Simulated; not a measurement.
# PbBa3O, RPBE: a self-consistent calculation at fixed positions

Program: an electronic-structure code (development build), plane waves with its own PAW datasets. The cell matches entry 1525464 of the Crystallography Open Database, at 1.027 times its volume per atom.

## Input

Lengths are in Å, energies in eV and positions fractional. Keys for the starting density, mixing and convergence are left out.

```yaml
crystal:
  lattice:
    - [5.507593, 0.0, 0.0]
    - [0.0, 5.507593, 0.0]
    - [0.0, 0.0, 5.507593]
  atoms:
    - { symbol: Pb, position: [0.5, 0.5, 0.5] }
    - { symbol: Ba, position: [0.5, 0.0, 0.0] }
    - { symbol: Ba, position: [0.0, 0.5, 0.0] }
    - { symbol: Ba, position: [0.0, 0.0, 0.5] }
    - { symbol: O, position: [0.0, 0.0, 0.0] }
kpoints:
  mp_grid: { grid: [3, 3, 3], shift: [0.5, 0.5, 0.5] }
magnetization:
  spin_polarized: false
scf:
  occupations: { method: fermi_dirac }
  lower_state_search: "off"
hamiltonian:
  pseudopotentials: { kind: paw }
  xc: rpbe
basis:
  ecutwfc: 420
```

## Result

- Free energy: -30372.6651 eV per cell, -6074.5330 eV per atom (its zero depends on the PAW datasets)
- Energy extrapolated to zero smearing: -30372.6573 eV per cell
- Valence electrons: 50
- k-points at the start of the run: 4
- Spin: not polarised

Electrons near each atom are the smooth valence density's integral over a sphere (radii in Å: Pb 1.40, Ba 1.40, O 0.95). The spheres may overlap, only waves up to 11 Å⁻¹ are summed, and the values aren't ionic charges.

| Atom | Electrons |
|---|---|
| Pb 1 | 12.07 |
| Ba 2 | 7.40 |
| Ba 3 | 7.40 |
| Ba 4 | 7.40 |
| O 5 | 5.60 |

Long-wave Fourier components of the smooth valence density, as its integral over the cell times exp(-iG·r), in electrons:

| h k l | d, Å | Re | Im |
|---|---|---|---|
| 0 0 1 | 5.508 | 0.94 | 0.00 |
| 0 1 0 | 5.508 | 0.94 | 0.00 |
| 1 0 0 | 5.508 | 0.94 | 0.00 |
| 0 1 1 | 3.894 | 9.70 | 0.00 |
| 0 1 -1 | 3.894 | 9.70 | 0.00 |
| 1 0 1 | 3.894 | 9.70 | 0.00 |
| 1 0 -1 | 3.894 | 9.70 | 0.00 |
| 1 1 0 | 3.894 | 9.70 | 0.00 |
| 1 -1 0 | 3.894 | 9.70 | 0.00 |
| 1 1 1 | 3.180 | -14.4 | 0.00 |
| 1 1 -1 | 3.180 | -14.4 | 0.00 |
| 1 -1 1 | 3.180 | -14.4 | 0.00 |
| 1 -1 -1 | 3.180 | -14.4 | 0.00 |
| 0 0 2 | 2.754 | 19.8 | 0.00 |

This state isn't known to be the ground state.
